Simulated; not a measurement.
# Ru7Cl8, a composed functional: a self-consistent calculation at fixed positions

Program: an electronic-structure code (development build), plane waves with its own PAW datasets. The cell is a crystal's, with a point defect. It was generated, and needn't be a real material.

## Input

Lengths are in Å, energies in eV and positions fractional. Keys for the starting density, mixing and convergence are left out.

```yaml
crystal:
  lattice:
    - [-0.010956, 3.679159, 0.064635]
    - [5.531408, -1.856077, -0.058851]
    - [-0.37293, 1.555714, -16.053266]
  atoms:
    - { symbol: Ru, position: [0.105376, 0.769214, 0.646768] }
    - { symbol: Ru, position: [0.029108, 0.282855, 0.349868] }
    - { symbol: Ru, position: [0.974888, 0.638974, 0.993534] }
    - { symbol: Cl, position: [0.430698, 0.004449, 0.110771] }
    - { symbol: Cl, position: [0.511193, 0.936719, 0.885206] }
    - { symbol: Cl, position: [0.322894, 0.951996, 0.318519] }
    - { symbol: Cl, position: [0.65565, 0.085646, 0.688005] }
    - { symbol: Ru, position: [0.185384, 0.824359, 0.494165] }
    - { symbol: Ru, position: [0.830326, 0.155568, 0.49989] }
    - { symbol: Ru, position: [0.241653, 0.260445, 0.838333] }
    - { symbol: Ru, position: [0.753864, 0.725162, 0.154494] }
    - { symbol: Cl, position: [0.377533, 0.452588, 0.619673] }
    - { symbol: Cl, position: [0.526049, 0.566899, 0.383004] }
    - { symbol: Cl, position: [0.122277, 0.482784, 0.190496] }
    - { symbol: Cl, position: [0.86593, 0.502666, 0.806406] }
kpoints:
  mp_grid: { grid: [5, 3, 2], shift: [0.5, 0.0, 0.0] }
magnetization:
  spin_polarized: false
scf:
  occupations: { method: cold, width: 0.1343 }
  lower_state_search: "off"
hamiltonian:
  pseudopotentials: { kind: paw }
  xc: { exchange: { pbe: 0.66, b88: 0.34 }, correlation: lyp }
basis:
  ecutwfc: 420
```

## Result

- Free energy: -49819.9995 eV per cell, -3321.3333 eV per atom (its zero depends on the PAW datasets)
- Energy extrapolated to zero smearing: -49820.0047 eV per cell
- Valence electrons: 168
- k-points at the start of the run: 16
- Spin: not polarised

Electrons near each atom are the smooth valence density's integral over a sphere (radii in Å: Ru 1.40, Cl 1.28). The spheres may overlap, only waves up to 11 Å⁻¹ are summed, and the values aren't ionic charges.

| Atom | Electrons |
|---|---|
| Ru 1 | 14.89 |
| Ru 2 | 15.06 |
| Ru 3 | 14.49 |
| Cl 4 | 6.18 |
| Cl 5 | 6.17 |
| Cl 6 | 6.18 |
| Cl 7 | 6.21 |
| Ru 8 | 14.86 |
| Ru 9 | 14.81 |
| Ru 10 | 14.82 |
| Ru 11 | 14.93 |
| Cl 12 | 6.21 |
| Cl 13 | 6.39 |
| Cl 14 | 6.30 |
| Cl 15 | 6.30 |

Long-wave Fourier components of the smooth valence density, as its integral over the cell times exp(-iG·r), in electrons:

| h k l | d, Å | Re | Im |
|---|---|---|---|
| 0 0 1 | 16.080 | -17.5 | 0.61 |
| 0 0 2 | 8.040 | 8.68 | 1.75 |
| 0 1 0 | 5.525 | 0.35 | 12.2 |
| 0 0 3 | 5.360 | -13.0 | -2.23 |
| 0 1 -1 | 5.255 | -20.9 | 7.66 |
| 0 1 1 | 5.196 | -9.68 | 13.5 |
| 0 1 -2 | 4.593 | -27.7 | 15.9 |
| 0 1 2 | 4.515 | 44.0 | 11.1 |
| 0 0 4 | 4.020 | -18.3 | 1.30 |
| 0 1 -3 | 3.883 | -7.29 | 7.68 |
| 0 1 3 | 3.812 | -15.7 | 6.70 |
| 1 -1 0 | 3.486 | -13.5 | -5.21 |
| 1 0 0 | 3.477 | 26.5 | -11.3 |
| 1 -1 1 | 3.466 | 22.8 | -18.3 |

This state isn't known to be the ground state.
